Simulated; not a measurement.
# S8Mn2Tb4, r2SCAN: a self-consistent calculation at fixed positions

Program: an electronic-structure code (development build), plane waves with its own PAW datasets. The cell is a known structure type with other elements put in, then strained and with its atoms displaced. It was generated, and needn't be a real material.

## Input

Lengths are in Å, energies in eV and positions fractional. Keys for the starting density, mixing and convergence are left out.

```yaml
crystal:
  lattice:
    - [0.023477, 5.369783, 5.414112]
    - [5.409398, 0.022659, 5.41493]
    - [5.518659, 5.479863, -0.086603]
  atoms:
    - { symbol: S, position: [0.361589, 0.362902, 0.403514] }
    - { symbol: S, position: [0.364345, 0.888668, 0.884074] }
    - { symbol: S, position: [0.392954, 0.349947, 0.883703] }
    - { symbol: S, position: [0.877249, 0.375426, 0.874055] }
    - { symbol: S, position: [0.891101, 0.36135, 0.3752] }
    - { symbol: S, position: [0.857496, 0.856341, 0.903281] }
    - { symbol: S, position: [0.373522, 0.89629, 0.355186] }
    - { symbol: S, position: [0.858759, 0.884676, 0.371558] }
    - { symbol: Mn, position: [0.997238, 0.006863, 0.995011] }
    - { symbol: Mn, position: [0.25502, 0.249497, 0.256823] }
    - { symbol: Tb, position: [0.606274, 0.622846, 0.641188] }
    - { symbol: Tb, position: [0.126274, 0.60918, 0.626923] }
    - { symbol: Tb, position: [0.598263, 0.647456, 0.128084] }
    - { symbol: Tb, position: [0.62668, 0.11898, 0.631156] }
kpoints:
  mp_grid: { grid: [3, 3, 3], shift: [0.5, 0.5, 0.0] }
magnetization:
  spin_polarized: false
scf:
  occupations: { method: fermi_dirac, width: 0.0625 }
  lower_state_search: standard
hamiltonian:
  pseudopotentials: { kind: paw }
  xc: r2scan
basis:
  ecutwfc: 500
```

## Result

- Free energy: -54879.0522 eV per cell, -3919.9323 eV per atom (its zero depends on the PAW datasets)
- Energy extrapolated to zero smearing: -54878.9653 eV per cell
- Valence electrons: 154
- k-points at the start of the run: 14
- Spin: not polarised

Electrons near each atom are the smooth valence density's integral over a sphere (radii in Å: S 1.32, Mn 1.40, Tb 1.40). The spheres may overlap, only waves up to 11 Å⁻¹ are summed, and the values aren't ionic charges.

| Atom | Electrons |
|---|---|
| S 1 | 5.51 |
| S 2 | 5.52 |
| S 3 | 5.45 |
| S 4 | 5.47 |
| S 5 | 5.40 |
| S 6 | 5.45 |
| S 7 | 5.50 |
| S 8 | 5.39 |
| Mn 9 | 14.33 |
| Mn 10 | 14.51 |
| Tb 11 | 16.80 |
| Tb 12 | 16.83 |
| Tb 13 | 16.88 |
| Tb 14 | 16.87 |

Long-wave Fourier components of the smooth valence density, as its integral over the cell times exp(-iG·r), in electrons:

| h k l | d, Å | Re | Im |
|---|---|---|---|
| 0 0 1 | 6.401 | -7.83 | 10.8 |
| 1 1 1 | 6.267 | -8.46 | -10.4 |
| 0 1 0 | 6.232 | -7.00 | 7.95 |
| 1 0 0 | 6.230 | -13.3 | 6.62 |
| 1 1 0 | 5.457 | -2.52 | -0.02 |
| 0 1 1 | 5.451 | 3.88 | 0.22 |
| 1 0 1 | 5.412 | -3.01 | 1.47 |
| 1 1 2 | 3.888 | 23.3 | 1.53 |
| 1 0 -1 | 3.886 | 23.0 | 2.14 |
| 0 1 -1 | 3.873 | 23.1 | 6.22 |
| 1 2 1 | 3.827 | 22.8 | -1.64 |
| 2 1 1 | 3.812 | 23.1 | -2.07 |
| 1 -1 0 | 3.795 | 22.4 | 7.21 |
| 0 1 2 | 3.326 | 31.8 | 26.6 |

This state isn't known to be the ground state.
